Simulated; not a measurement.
# O8Li4V4, PBE: a self-consistent calculation at fixed positions

Program: an electronic-structure code (development build), plane waves with its own PAW datasets. The cell is a known structure type with other elements put in, at an estimated volume. It was generated, and needn't be a real material.

## Input

Lengths are in Å, energies in eV and positions fractional. Keys for the starting density, mixing and convergence are left out.

```yaml
crystal:
  lattice:
    - [2.65384429, 0.0, 0.0]
    - [0.0, 5.88319783, 0.0]
    - [0.0, 0.0, 8.88327601]
  atoms:
    - { symbol: O, position: [0.25, 0.172, 0.375] }
    - { symbol: O, position: [0.25, 0.172, 0.875] }
    - { symbol: O, position: [0.75, 0.828, 0.125] }
    - { symbol: O, position: [0.75, 0.828, 0.625] }
    - { symbol: Li, position: [0.25, 0.133, 0.125] }
    - { symbol: Li, position: [0.25, 0.133, 0.625] }
    - { symbol: Li, position: [0.75, 0.867, 0.375] }
    - { symbol: Li, position: [0.75, 0.867, 0.875] }
    - { symbol: O, position: [0.25, 0.582, 0.375] }
    - { symbol: O, position: [0.25, 0.582, 0.875] }
    - { symbol: O, position: [0.75, 0.418, 0.125] }
    - { symbol: O, position: [0.75, 0.418, 0.625] }
    - { symbol: V, position: [0.25, 0.6265, 0.125] }
    - { symbol: V, position: [0.25, 0.6265, 0.625] }
    - { symbol: V, position: [0.75, 0.3735, 0.375] }
    - { symbol: V, position: [0.75, 0.3735, 0.875] }
kpoints:
  mp_grid: { grid: [7, 3, 2], shift: [0.0, 0.5, 0.0] }
magnetization:
  spin_polarized: true
scf:
  occupations: { method: fermi_dirac, width: 0.0216 }
hamiltonian:
  pseudopotentials: { kind: paw }
  xc: pbe
basis:
  ecutwfc: 420
```

## Result

- Free energy: -17016.5562 eV per cell, -1063.5348 eV per atom (its zero depends on the PAW datasets)
- Energy extrapolated to zero smearing: -17016.5537 eV per cell
- Valence electrons: 112
- k-points at the start of the run: 22 (the crystal's symmetry wasn't imposed)
- Spin: collinear
- Total spin moment of the cell: about 0.0 μB

Electrons near each atom are the smooth valence density's integral over a sphere (radii in Å: O 0.95, Li 1.40, V 1.40). The spheres may overlap, only waves up to 11 Å⁻¹ are summed, and the values aren't ionic charges. The spin moments are the program's own, from other spheres that don't overlap.

| Atom | Electrons | Spin moment, μB |
|---|---|---|
| O 1 | 5.88 | -0.03 |
| O 2 | 5.88 | -0.03 |
| O 3 | 5.88 | 0.03 |
| O 4 | 5.88 | 0.03 |
| Li 5 | 3.09 | 0.00 |
| Li 6 | 3.09 | 0.00 |
| Li 7 | 3.09 | 0.00 |
| Li 8 | 3.09 | 0.00 |
| O 9 | 5.90 | -0.02 |
| O 10 | 5.90 | -0.02 |
| O 11 | 5.90 | 0.02 |
| O 12 | 5.90 | 0.02 |
| V 13 | 14.37 | 1.08 |
| V 14 | 14.37 | 1.08 |
| V 15 | 14.37 | -1.08 |
| V 16 | 14.37 | -1.08 |

Long-wave Fourier components of the smooth valence density, as its integral over the cell times exp(-iG·r), in electrons:

| h k l | d, Å | Re | Im |
|---|---|---|---|
| 0 1 0 | 5.883 | -33.8 | 0.00 |
| 0 1 2 | 3.545 | 28.2 | 0.00 |
| 0 1 -2 | 3.545 | -28.2 | 0.00 |
| 0 2 0 | 2.942 | -2.18 | 0.00 |
| 0 2 2 | 2.453 | -8.92 | 0.00 |
| 0 2 -2 | 2.453 | 8.92 | 0.00 |
| 1 1 0 | 2.419 | 9.03 | 0.00 |
| 1 -1 0 | 2.419 | -9.03 | 0.00 |
| 1 0 2 | 2.278 | -4.32 | 0.00 |
| 1 0 -2 | 2.278 | 4.32 | 0.00 |
| 0 0 4 | 2.221 | -60.2 | 0.00 |
| 1 1 2 | 2.124 | 7.88 | 0.00 |
| 1 1 -2 | 2.124 | -7.88 | 0.00 |
| 1 -1 2 | 2.124 | 7.88 | 0.00 |

This state isn't known to be the ground state.
